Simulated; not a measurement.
# ThAg2, r2SCAN: a self-consistent calculation at fixed positions

Program: an electronic-structure code (development build), plane waves with its own PAW datasets. The cell matches entry 1509724 of the Crystallography Open Database, at 0.982 times its volume per atom.

## Input

Lengths are in Å, energies in eV and positions fractional. Keys for the starting density, mixing and convergence are left out.

```yaml
crystal:
  lattice:
    - [2.40423, 4.164244, 0.0]
    - [-2.40423, 4.164244, 0.0]
    - [0.0, 0.0, 3.33421]
  atoms:
    - { symbol: Th, position: [0.0, 0.0, 0.0] }
    - { symbol: Ag, position: [0.3333, 0.3334, 0.5] }
    - { symbol: Ag, position: [0.6666, 0.6667, 0.5] }
kpoints:
  mp_grid: { grid: [4, 4, 5], shift: [0.0, 0.0, 0.0] }
magnetization:
  spin_polarized: false
scf:
  occupations: { method: gaussian, width: 0.0753 }
  lower_state_search: "off"
hamiltonian:
  pseudopotentials: { kind: paw }
  xc: r2scan
basis:
  ecutwfc: 500
```

## Result

- Free energy: -28452.8612 eV per cell, -9484.2871 eV per atom (its zero depends on the PAW datasets)
- Energy extrapolated to zero smearing: -28452.8562 eV per cell
- Valence electrons: 50
- k-points at the start of the run: 21
- Spin: not polarised

Electrons near each atom are the smooth valence density's integral over a sphere (radii in Å: Th 1.40, Ag 1.40). The spheres may overlap, only waves up to 11 Å⁻¹ are summed, and the values aren't ionic charges.

| Atom | Electrons |
|---|---|
| Th 1 | 8.52 |
| Ag 2 | 18.23 |
| Ag 3 | 18.23 |

Long-wave Fourier components of the smooth valence density, as its integral over the cell times exp(-iG·r), in electrons:

| h k l | d, Å | Re | Im |
|---|---|---|---|
| 0 1 0 | 4.164 | -8.86 | 0.00 |
| 1 0 0 | 4.164 | -8.86 | 0.00 |
| 1 1 0 | 4.164 | -8.85 | 0.00 |
| 0 0 1 | 3.334 | -22.7 | 0.00 |
| 0 1 1 | 2.603 | 13.9 | 0.00 |
| 0 1 -1 | 2.603 | 13.9 | 0.00 |
| 1 0 1 | 2.603 | 13.9 | 0.00 |
| 1 0 -1 | 2.603 | 13.9 | 0.00 |
| 1 1 1 | 2.603 | 13.9 | 0.00 |
| 1 1 -1 | 2.603 | 13.9 | 0.00 |
| 1 -1 0 | 2.404 | 22.8 | 0.01 |
| 1 2 0 | 2.404 | 22.8 | -0.01 |
| 2 1 0 | 2.404 | 22.8 | 0.01 |
| 0 2 0 | 2.082 | -7.53 | 0.01 |

This state isn't known to be the ground state.
